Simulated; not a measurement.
# F3Mo, r2SCAN: a self-consistent calculation at fixed positions

Program: an electronic-structure code (development build), plane waves with its own PAW datasets. The cell is a crystal's, with a point defect. It was generated, and needn't be a real material.

## Input

Lengths are in Å, energies in eV and positions fractional. Keys for the starting density, mixing and convergence are left out.

```yaml
crystal:
  lattice:
    - [3.83588, -0.004504, -0.035204]
    - [-0.004504, 3.8213, -0.02219]
    - [-0.035204, -0.02219, 3.813614]
  atoms:
    - { symbol: F, position: [0.49816, 0.98069, 0.994379] }
    - { symbol: Mo, position: [0.998163, 0.503856, 0.999561] }
    - { symbol: F, position: [0.993918, 0.005068, 0.506355] }
    - { symbol: F, position: [0.006919, 0.995635, 0.992777] }
kpoints:
  mp_grid: { grid: [5, 5, 5], shift: [0.0, 0.0, 0.0] }
magnetization:
  spin_polarized: false
scf:
  occupations: { method: gaussian, width: 0.1944 }
  lower_state_search: "off"
hamiltonian:
  pseudopotentials: { kind: paw }
  xc: r2scan
basis:
  ecutwfc: 500
```

## Result

- Free energy: -7387.6315 eV per cell, -1846.9079 eV per atom (its zero depends on the PAW datasets)
- Energy extrapolated to zero smearing: -7387.5808 eV per cell
- Valence electrons: 35
- k-points at the start of the run: 63
- Spin: not polarised

Electrons near each atom are the smooth valence density's integral over a sphere (radii in Å: F 0.96, Mo 1.40). The spheres may overlap, only waves up to 11 Å⁻¹ are summed, and the values aren't ionic charges.

| Atom | Electrons |
|---|---|
| F 1 | 6.68 |
| Mo 2 | 12.33 |
| F 3 | 6.68 |
| F 4 | 6.89 |

Long-wave Fourier components of the smooth valence density, as the integral over the cell of the density times exp(-iG·r), in electrons:

| h k l | d, Å | Re | Im |
|---|---|---|---|
| 1 0 0 | 3.835 | 15.0 | 0.02 |
| 0 1 0 | 3.821 | 8.94 | 0.95 |
| 0 0 1 | 3.813 | 15.0 | 0.74 |
| 1 0 -1 | 2.729 | 1.62 | -0.66 |
| 0 1 -1 | 2.715 | -1.82 | 0.54 |
| 1 -1 0 | 2.710 | -1.81 | 0.34 |
| 1 1 0 | 2.704 | -1.77 | -0.66 |
| 0 1 1 | 2.683 | -1.83 | 1.70 |
| 1 0 1 | 2.679 | 1.56 | -0.13 |
| 1 1 -1 | 2.228 | -9.79 | -0.81 |
| 1 -1 -1 | 2.214 | -9.70 | -0.52 |
| 1 -1 1 | 2.204 | -9.66 | -0.12 |
| 1 1 1 | 2.184 | -9.51 | -0.40 |
| 2 0 0 | 1.918 | 15.3 | 0.13 |

This state isn't known to be the ground state.
